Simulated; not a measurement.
# Si2Gd, PBE0: a self-consistent calculation at fixed positions

Program: an electronic-structure code (development build), plane waves with its own PAW datasets. The cell is a known structure type with other elements put in, at an estimated volume. It was generated, and needn't be a real material.

## Input

Lengths are in Å, energies in eV and positions fractional. Keys for the starting density, mixing and convergence are left out.

```yaml
crystal:
  lattice:
    - [1.864189, 3.228865, 0.0]
    - [-1.864189, 3.228865, 0.0]
    - [0.0, 0.0, 4.426815]
  atoms:
    - { symbol: Si, position: [0.3333, 0.3334, 0.5] }
    - { symbol: Si, position: [0.6666, 0.6667, 0.5] }
    - { symbol: Gd, position: [0.0, 0.0, 0.0] }
kpoints:
  mp_grid: { grid: [3, 3, 2], shift: [0, 0, 0] }
magnetization:
  spin_polarized: false
scf:
  occupations: { method: fermi_dirac }
hamiltonian:
  pseudopotentials: { kind: paw }
  xc: pbe0
basis:
  ecutwfc: 420
```

## Result

The hybrid ran on the mesh above. Its free energy and density were then corrected to a 6×6×4 mesh, by adding the change that a PBE run showed between the two meshes.

- Free energy: -10597.8343 eV per cell, -3532.6114 eV per atom (its zero depends on the PAW datasets)
- Valence electrons: 26
- Spin: not polarised

Electrons near each atom are the smooth valence density's integral over a sphere (radii in Å: Si 1.40, Gd 1.40). The spheres may overlap, only waves up to 11 Å⁻¹ are summed, and the values aren't ionic charges.

| Atom | Electrons |
|---|---|
| Si 1 | 4.07 |
| Si 2 | 4.07 |
| Gd 3 | 16.03 |

Long-wave Fourier components of the smooth valence density, as its integral over the cell times exp(-iG·r), in electrons:

| h k l | d, Å | Re | Im |
|---|---|---|---|
| 0 0 1 | 4.427 | 9.18 | 0.00 |
| 0 1 0 | 3.229 | 9.89 | 0.00 |
| 1 0 0 | 3.229 | 9.89 | 0.00 |
| 1 1 0 | 3.229 | 9.84 | 0.00 |
| 0 1 1 | 2.609 | 9.98 | 0.00 |
| 0 1 -1 | 2.609 | 9.98 | 0.00 |
| 1 0 1 | 2.609 | 9.98 | 0.00 |
| 1 0 -1 | 2.609 | 9.98 | 0.00 |
| 1 1 1 | 2.609 | 10.0 | 0.00 |
| 1 1 -1 | 2.609 | 10.0 | 0.00 |
| 0 0 2 | 2.213 | 8.12 | 0.00 |
| 1 -1 0 | 1.864 | 5.73 | 0.00 |
| 1 2 0 | 1.864 | 5.69 | 0.00 |
| 2 1 0 | 1.864 | 5.69 | 0.00 |

A later search on this cell and these settings reached a lower state, so the state above isn't the ground state.
